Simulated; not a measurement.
# K2Mo4, PBE: a self-consistent calculation at fixed positions

Program: an electronic-structure code (development build), plane waves with its own PAW datasets. The cell is a known structure type with other elements put in, then strained and with its atoms displaced. It was generated, and needn't be a real material.

## Input

Lengths are in Å, energies in eV and positions fractional. Keys for the starting density, mixing and convergence are left out.

```yaml
crystal:
  lattice:
    - [0.028382, 4.301638, 4.255622]
    - [4.30352, 0.034017, 4.249987]
    - [4.305865, 4.298348, 0.031672]
  atoms:
    - { symbol: K, position: [0.987265, 0.030237, 0.985555] }
    - { symbol: K, position: [0.249986, 0.208379, 0.281436] }
    - { symbol: Mo, position: [0.655502, 0.618499, 0.61625] }
    - { symbol: Mo, position: [0.140294, 0.602734, 0.671633] }
    - { symbol: Mo, position: [0.586649, 0.650429, 0.163113] }
    - { symbol: Mo, position: [0.59528, 0.140841, 0.612463] }
kpoints:
  mp_grid: { grid: [4, 4, 4], shift: [0.5, 0.0, 0.5] }
magnetization:
  spin_polarized: false
scf:
  occupations: { method: fermi_dirac }
  lower_state_search: "off"
hamiltonian:
  pseudopotentials: { kind: paw }
  xc: pbe
basis:
  ecutwfc: 420
```

## Result

- Free energy: -22889.1829 eV per cell, -3814.8638 eV per atom (its zero depends on the PAW datasets)
- Energy extrapolated to zero smearing: -22889.0362 eV per cell
- Valence electrons: 74
- k-points at the start of the run: 32
- Spin: not polarised

Electrons near each atom are the smooth valence density's integral over a sphere (radii in Å: K 1.40, Mo 1.40). The spheres may overlap, only waves up to 11 Å⁻¹ are summed, and the values aren't ionic charges.

| Atom | Electrons |
|---|---|
| K 1 | 7.93 |
| K 2 | 7.94 |
| Mo 3 | 12.27 |
| Mo 4 | 12.31 |
| Mo 5 | 12.29 |
| Mo 6 | 12.30 |

Long-wave Fourier components of the smooth valence density, as its integral over the cell times exp(-iG·r), in electrons:

| h k l | d, Å | Re | Im |
|---|---|---|---|
| 1 1 1 | 4.967 | -9.76 | -7.24 |
| 1 0 0 | 4.923 | -10.7 | 6.07 |
| 0 0 1 | 4.918 | -10.5 | 8.53 |
| 0 1 0 | 4.914 | -7.72 | 6.40 |
| 0 1 1 | 4.290 | 3.66 | -1.71 |
| 1 0 1 | 4.283 | 5.29 | 2.06 |
| 1 1 0 | 4.237 | -1.86 | -2.26 |
| 1 1 2 | 3.042 | 9.60 | 0.92 |
| 2 1 1 | 3.025 | 10.5 | 8.64 |
| 1 2 1 | 3.024 | 9.51 | -2.65 |
| 1 -1 0 | 3.020 | 9.62 | 0.94 |
| 1 0 -1 | 3.006 | 10.9 | -4.99 |
| 0 1 -1 | 2.999 | 8.90 | 4.56 |
| 1 2 2 | 2.595 | 13.5 | -13.5 |

This state isn't known to be the ground state.
